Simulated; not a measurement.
# Ir4PbGe4Ni2, r2SCAN: a self-consistent calculation at fixed positions

Program: an electronic-structure code (development build), plane waves with its own PAW datasets. The cell is a known structure type with other elements put in, at an estimated volume. It was generated, and needn't be a real material.

## Input

Lengths are in Å, energies in eV and positions fractional. Keys for the starting density, mixing and convergence are left out.

```yaml
crystal:
  lattice:
    - [0.0, 3.972683, 0.0]
    - [7.257447, -1.986341, 0.0]
    - [2.101172, 0.0, -6.267022]
  atoms:
    - { symbol: Ir, position: [0.4094, 0.8188, 0.38885] }
    - { symbol: Ir, position: [0.5906, 0.1812, 0.61115] }
    - { symbol: Ir, position: [0.3447, 0.6894, 0.93666] }
    - { symbol: Ir, position: [0.6553, 0.3106, 0.06334] }
    - { symbol: Pb, position: [0.0, 0.0, 0.0] }
    - { symbol: Ge, position: [0.20088, 0.40176, 0.7371] }
    - { symbol: Ge, position: [0.79912, 0.59824, 0.2629] }
    - { symbol: Ge, position: [0.06519, 0.13038, 0.33771] }
    - { symbol: Ge, position: [0.93481, 0.86962, 0.66229] }
    - { symbol: Ni, position: [0.21809, 0.43618, 0.3616] }
    - { symbol: Ni, position: [0.78191, 0.56382, 0.6384] }
kpoints:
  mp_grid: { grid: [5, 3, 3], shift: [0.0, 0.0, 0.0] }
magnetization:
  spin_polarized: false
scf:
  occupations: { method: fermi_dirac }
  lower_state_search: "off"
hamiltonian:
  pseudopotentials: { kind: paw }
  xc: r2scan
basis:
  ecutwfc: 500
```

## Result

- Free energy: -88613.0772 eV per cell, -8055.7343 eV per atom (its zero depends on the PAW datasets)
- Energy extrapolated to zero smearing: -88612.9721 eV per cell
- Valence electrons: 174
- k-points at the start of the run: 23
- Spin: not polarised

Electrons near each atom are the smooth valence density's integral over a sphere (radii in Å: Ir 1.40, Pb 1.40, Ge 1.40, Ni 1.38). The spheres may overlap, only waves up to 11 Å⁻¹ are summed, and the values aren't ionic charges.

| Atom | Electrons |
|---|---|
| Ir 1 | 15.73 |
| Ir 2 | 15.73 |
| Ir 3 | 15.70 |
| Ir 4 | 15.70 |
| Pb 5 | 12.16 |
| Ge 6 | 13.15 |
| Ge 7 | 13.15 |
| Ge 8 | 13.22 |
| Ge 9 | 13.22 |
| Ni 10 | 17.95 |
| Ni 11 | 17.95 |

Long-wave Fourier components of the smooth valence density, as its integral over the cell times exp(-iG·r), in electrons:

| h k l | d, Å | Re | Im |
|---|---|---|---|
| 0 1 0 | 6.881 | -21.1 | 0.00 |
| 0 0 1 | 6.267 | -20.4 | 0.00 |
| 0 1 1 | 5.604 | 0.10 | 0.00 |
| 0 1 -1 | 4.038 | 9.23 | 0.00 |
| 1 0 0 | 3.817 | 7.71 | 0.00 |
| 1 -1 0 | 3.817 | 7.71 | 0.00 |
| 0 2 1 | 3.526 | -12.2 | 0.00 |
| 0 2 0 | 3.441 | 3.10 | 0.00 |
| 1 -1 -1 | 3.396 | -12.5 | 0.00 |
| 1 0 1 | 3.396 | -12.5 | 0.00 |
| 0 1 2 | 3.271 | 6.96 | 0.00 |
| 1 0 -1 | 3.139 | 6.29 | 0.00 |
| 1 -1 1 | 3.139 | 6.29 | 0.00 |
| 0 0 2 | 3.134 | -7.02 | 0.00 |

This state isn't known to be the ground state.
